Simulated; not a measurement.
# C2Ca4N2, PBE: a self-consistent calculation at fixed positions

Program: an electronic-structure code (development build), plane waves with its own PAW datasets. The cell is a known structure type with other elements put in, at an estimated volume. It was generated, and needn't be a real material.

## Input

Lengths are in Å, energies in eV and positions fractional. Keys for the starting density, mixing and convergence are left out.

```yaml
crystal:
  lattice:
    - [3.281188, 0.0, 0.0]
    - [1.640594, -9.384643, 0.0]
    - [0.0, 0.0, -4.616145]
  atoms:
    - { symbol: C, position: [0.03863, 0.92274, 0.75] }
    - { symbol: C, position: [0.96137, 0.07726, 0.25] }
    - { symbol: Ca, position: [0.21876, 0.56248, 0.75] }
    - { symbol: Ca, position: [0.78124, 0.43752, 0.25] }
    - { symbol: "N", position: [0.80094, 0.39812, 0.75] }
    - { symbol: "N", position: [0.19906, 0.60188, 0.25] }
    - { symbol: Ca, position: [0.37994, 0.24012, 0.75] }
    - { symbol: Ca, position: [0.62006, 0.75988, 0.25] }
kpoints:
  mp_grid: { grid: [6, 2, 4], shift: [0.5, 0.5, 0.5] }
magnetization:
  spin_polarized: false
scf:
  occupations: { method: fermi_dirac }
  lower_state_search: "off"
hamiltonian:
  pseudopotentials: { kind: paw }
  xc: pbe
basis:
  ecutwfc: 420
```

## Result

- Free energy: -8531.5656 eV per cell, -1066.4457 eV per atom (its zero depends on the PAW datasets)
- Energy extrapolated to zero smearing: -8531.5181 eV per cell
- Valence electrons: 58
- k-points at the start of the run: 12
- Spin: not polarised

Electrons near each atom are the smooth valence density's integral over a sphere (radii in Å: C 1.06, Ca 1.40, N 1.02). The spheres may overlap, only waves up to 11 Å⁻¹ are summed, and the values aren't ionic charges.

| Atom | Electrons |
|---|---|
| C 1 | 3.00 |
| C 2 | 3.00 |
| Ca 3 | 8.97 |
| Ca 4 | 8.97 |
| N 5 | 4.94 |
| N 6 | 4.94 |
| Ca 7 | 8.71 |
| Ca 8 | 8.71 |

Long-wave Fourier components of the smooth valence density, as its integral over the cell times exp(-iG·r), in electrons:

| h k l | d, Å | Re | Im |
|---|---|---|---|
| 0 1 0 | 9.385 | -17.1 | 0.00 |
| 0 2 0 | 4.692 | 2.19 | 0.00 |
| 0 1 1 | 4.142 | 11.2 | 0.00 |
| 0 1 -1 | 4.142 | -11.2 | 0.00 |
| 0 2 1 | 3.291 | -1.56 | 0.00 |
| 0 2 -1 | 3.291 | 1.56 | 0.00 |
| 1 0 0 | 3.232 | 0.76 | 0.00 |
| 1 1 0 | 3.232 | 0.76 | 0.00 |
| 0 3 0 | 3.128 | -3.70 | 0.00 |
| 1 2 0 | 2.906 | -2.00 | 0.00 |
| 1 -1 0 | 2.906 | -2.00 | 0.00 |
| 1 0 1 | 2.648 | 11.9 | 0.00 |
| 1 0 -1 | 2.648 | -11.9 | 0.00 |
| 1 1 1 | 2.648 | -11.9 | 0.00 |

This state isn't known to be the ground state.
